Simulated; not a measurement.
# GeLu, r2SCAN: a self-consistent calculation at fixed positions

Program: an electronic-structure code (development build), plane waves with its own PAW datasets. The cell is a known structure type with other elements put in, at an estimated volume. It was generated, and needn't be a real material.

## Input

Lengths are in Å, energies in eV and positions fractional. Keys for the starting density, mixing and convergence are left out.

```yaml
crystal:
  lattice:
    - [3.462817, 0.0, 0.0]
    - [0.0, 3.462817, 0.0]
    - [0.0, 0.0, 3.462817]
  atoms:
    - { symbol: Ge, position: [0.5, 0.5, 0.5] }
    - { symbol: Lu, position: [0.0, 0.0, 0.0] }
kpoints:
  mp_grid: { grid: [5, 5, 5], shift: [0.5, 0.5, 0.5] }
magnetization:
  spin_polarized: false
scf:
  occupations: { method: fermi_dirac }
  lower_state_search: "off"
hamiltonian:
  pseudopotentials: { kind: paw }
  xc: r2scan
basis:
  ecutwfc: 500
```

## Result

- Free energy: -19047.6971 eV per cell, -9523.8485 eV per atom (its zero depends on the PAW datasets)
- Energy extrapolated to zero smearing: -19047.6667 eV per cell
- Valence electrons: 39
- k-points at the start of the run: 10
- Spin: not polarised

Electrons near each atom are the smooth valence density's integral over a sphere (radii in Å: Ge 1.40, Lu 1.40). The spheres may overlap, only waves up to 11 Å⁻¹ are summed, and the values aren't ionic charges.

| Atom | Electrons |
|---|---|
| Ge 1 | 13.03 |
| Lu 2 | 22.89 |

Long-wave Fourier components of the smooth valence density, as the integral over the cell of the density times exp(-iG·r), in electrons:

| h k l | d, Å | Re | Im |
|---|---|---|---|
| 0 0 1 | 3.463 | 8.01 | 0.00 |
| 0 1 0 | 3.463 | 8.01 | 0.00 |
| 1 0 0 | 3.463 | 8.01 | 0.00 |
| 0 1 1 | 2.449 | 23.5 | 0.00 |
| 0 1 -1 | 2.449 | 23.5 | 0.00 |
| 1 0 1 | 2.449 | 23.5 | 0.00 |
| 1 0 -1 | 2.449 | 23.5 | 0.00 |
| 1 1 0 | 2.449 | 23.5 | 0.00 |
| 1 -1 0 | 2.449 | 23.5 | 0.00 |
| 1 1 1 | 1.999 | 5.41 | 0.00 |
| 1 1 -1 | 1.999 | 5.41 | 0.00 |
| 1 -1 1 | 1.999 | 5.41 | 0.00 |
| 1 -1 -1 | 1.999 | 5.41 | 0.00 |
| 0 0 2 | 1.731 | 17.1 | 0.00 |

This state isn't known to be the ground state.
